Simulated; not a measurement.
# Y2BaNiO5, PBE +U: a self-consistent calculation at fixed positions

Program: an electronic-structure code (development build), plane waves with its own PAW datasets. The cell is disordered. It was generated, and needn't be a real material.

## Input

Lengths are in Å, energies in eV and positions fractional. Keys for the starting density, mixing and convergence are left out.

```yaml
crystal:
  lattice:
    - [5.171243, 0.259245, 0.899532]
    - [0.177902, 4.60463, -0.335693]
    - [-0.618663, 0.134538, 5.471706]
  atoms:
    - { symbol: "Y", position: [0.264224, 0.264093, 0.651562] }
    - { symbol: "Y", position: [0.548619, 0.087131, 0.152487] }
    - { symbol: Ba, position: [0.063034, 0.698814, 0.286785] }
    - { symbol: Ni, position: [0.701064, 0.93251, 0.659265], spin: 2.0 }
    - { symbol: O, position: [0.429338, 0.736758, 0.852113] }
    - { symbol: O, position: [0.984575, 0.199056, 0.156033] }
    - { symbol: O, position: [0.901807, 0.146634, 0.881539] }
    - { symbol: O, position: [0.633723, 0.520385, 0.643911] }
    - { symbol: O, position: [0.1731, 0.986949, 0.957903] }
kpoints:
  mp_grid: { grid: [4, 4, 4], shift: [0.0, 0.0, 0.5] }
magnetization:
  spin_polarized: true
  magnetic_field: 60.67
scf:
  occupations: { method: fermi_dirac, width: 0.0205 }
hamiltonian:
  pseudopotentials: { kind: paw }
  xc: pbe
  hubbard: { projectors: atomic, sites: [{ species: Ni, l: d, u_eff: 3.09 }] }
basis:
  ecutwfc: 420
```

## Result

- Free energy: -22311.4398 eV per cell, -2479.0489 eV per atom (its zero depends on the PAW datasets)
- Energy extrapolated to zero smearing: -22311.4379 eV per cell
- Valence electrons: 80
- k-points at the start of the run: 32
- Spin: collinear, with every site's spin moment under 0.01 μB

Electrons near each atom are the smooth valence density's integral over a sphere (radii in Å: Y 1.40, Ba 1.40, Ni 1.38, O 0.95). The spheres may overlap, only waves up to 11 Å⁻¹ are summed, and the values aren't ionic charges.

| Atom | Electrons |
|---|---|
| Y 1 | 9.06 |
| Y 2 | 9.02 |
| Ba 3 | 7.62 |
| Ni 4 | 18.06 |
| O 5 | 5.57 |
| O 6 | 5.70 |
| O 7 | 5.71 |
| O 8 | 5.52 |
| O 9 | 5.76 |

Eigenvalues of the Hubbard occupation matrices (spin up; spin down):

- Ni 4 3d: 0.82 0.91 0.93 0.94 0.95; 0.82 0.91 0.93 0.94 0.95

Long-wave Fourier components of the smooth valence density, as its integral over the cell times exp(-iG·r), in electrons:

| h k l | d, Å | Re | Im |
|---|---|---|---|
| 0 0 1 | 5.489 | 1.60 | 16.3 |
| 1 0 0 | 5.230 | -3.57 | 7.94 |
| 0 1 0 | 4.600 | 22.8 | -2.28 |
| 1 0 1 | 3.915 | -3.21 | -18.7 |
| 1 0 -1 | 3.669 | 14.0 | 2.54 |
| 0 1 -1 | 3.629 | 10.9 | -10.6 |
| 1 1 0 | 3.596 | -5.47 | 3.20 |
| 0 1 1 | 3.431 | 2.31 | 0.86 |
| 1 -1 0 | 3.328 | 3.90 | 15.9 |
| 1 1 1 | 3.008 | 13.7 | -14.9 |
| 1 1 -1 | 3.008 | 10.3 | -7.83 |
| 1 -1 1 | 2.956 | -21.1 | 11.3 |
| 1 -1 -1 | 2.747 | 6.57 | -13.3 |
| 0 0 2 | 2.745 | -11.0 | -17.0 |

This state isn't known to be the ground state.
